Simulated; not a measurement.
# Pd2Rb, PBE with spin-orbit coupling: a self-consistent calculation at fixed positions

Program: an electronic-structure code (development build), plane waves with its own PAW datasets. The cell is a known structure type with other elements put in, at an estimated volume. It was generated, and needn't be a real material.

## Input

Lengths are in Å, energies in eV and positions fractional. Keys for the starting density, mixing and convergence are left out.

```yaml
crystal:
  lattice:
    - [0.0, 4.537463, 0.0]
    - [4.537463, 0.0, 0.0]
    - [2.268731, 2.268731, -5.282582]
  atoms:
    - { symbol: Pd, position: [0.75, 0.25, 0.5], spin: 1, spin_axis: [0.36707, 0.36707, -0.8547] }
    - { symbol: Pd, position: [0.25, 0.75, 0.5], spin: 1, spin_axis: [0.36707, 0.36707, -0.8547] }
    - { symbol: Rb, position: [0.0, 0.0, 0.0] }
kpoints:
  mp_grid: { grid: [4, 4, 4], shift: [0.0, 0.0, 0.5] }
magnetization:
  noncollinear: true
  spin_orbit: true
scf:
  occupations: { method: fermi_dirac, width: 0.1241 }
hamiltonian:
  pseudopotentials: { kind: paw_fr }
  xc: pbe
basis:
  ecutwfc: 420
```

## Result

- Free energy: -17215.6502 eV per cell, -5738.5501 eV per atom (its zero depends on the PAW datasets)
- Energy extrapolated to zero smearing: -17215.5671 eV per cell
- Valence electrons: 45
- k-points at the start of the run: 20
- Spin: spinor wavefunctions, with every site's spin moment under 0.01 μB

Electrons near each atom are the smooth valence density's integral over a sphere (radii in Å: Pd 1.40, Rb 1.40). The spheres may overlap, only waves up to 11 Å⁻¹ are summed, and the values aren't ionic charges.

| Atom | Electrons |
|---|---|
| Pd 1 | 16.95 |
| Pd 2 | 16.95 |
| Rb 3 | 7.47 |

Long-wave Fourier components of the smooth valence density, as its integral over the cell times exp(-iG·r), in electrons:

| h k l | d, Å | Re | Im |
|---|---|---|---|
| 0 0 1 | 5.283 | -24.5 | 0.00 |
| 0 1 0 | 4.169 | 5.75 | 0.00 |
| 1 0 0 | 4.169 | 5.75 | 0.00 |
| 0 1 1 | 4.169 | 5.75 | 0.00 |
| 1 0 1 | 4.169 | 5.75 | 0.00 |
| 1 -1 0 | 3.208 | -20.0 | 0.00 |
| 1 1 1 | 3.208 | -20.0 | 0.00 |
| 0 1 -1 | 2.782 | 3.76 | 0.00 |
| 1 0 -1 | 2.782 | 3.76 | 0.00 |
| 0 1 2 | 2.782 | 3.76 | 0.00 |
| 1 0 2 | 2.782 | 3.76 | 0.00 |
| 1 1 0 | 2.742 | 25.3 | 0.00 |
| 1 -1 1 | 2.742 | 25.3 | 0.00 |
| 1 -1 -1 | 2.742 | 25.3 | 0.00 |

This state isn't known to be the ground state.
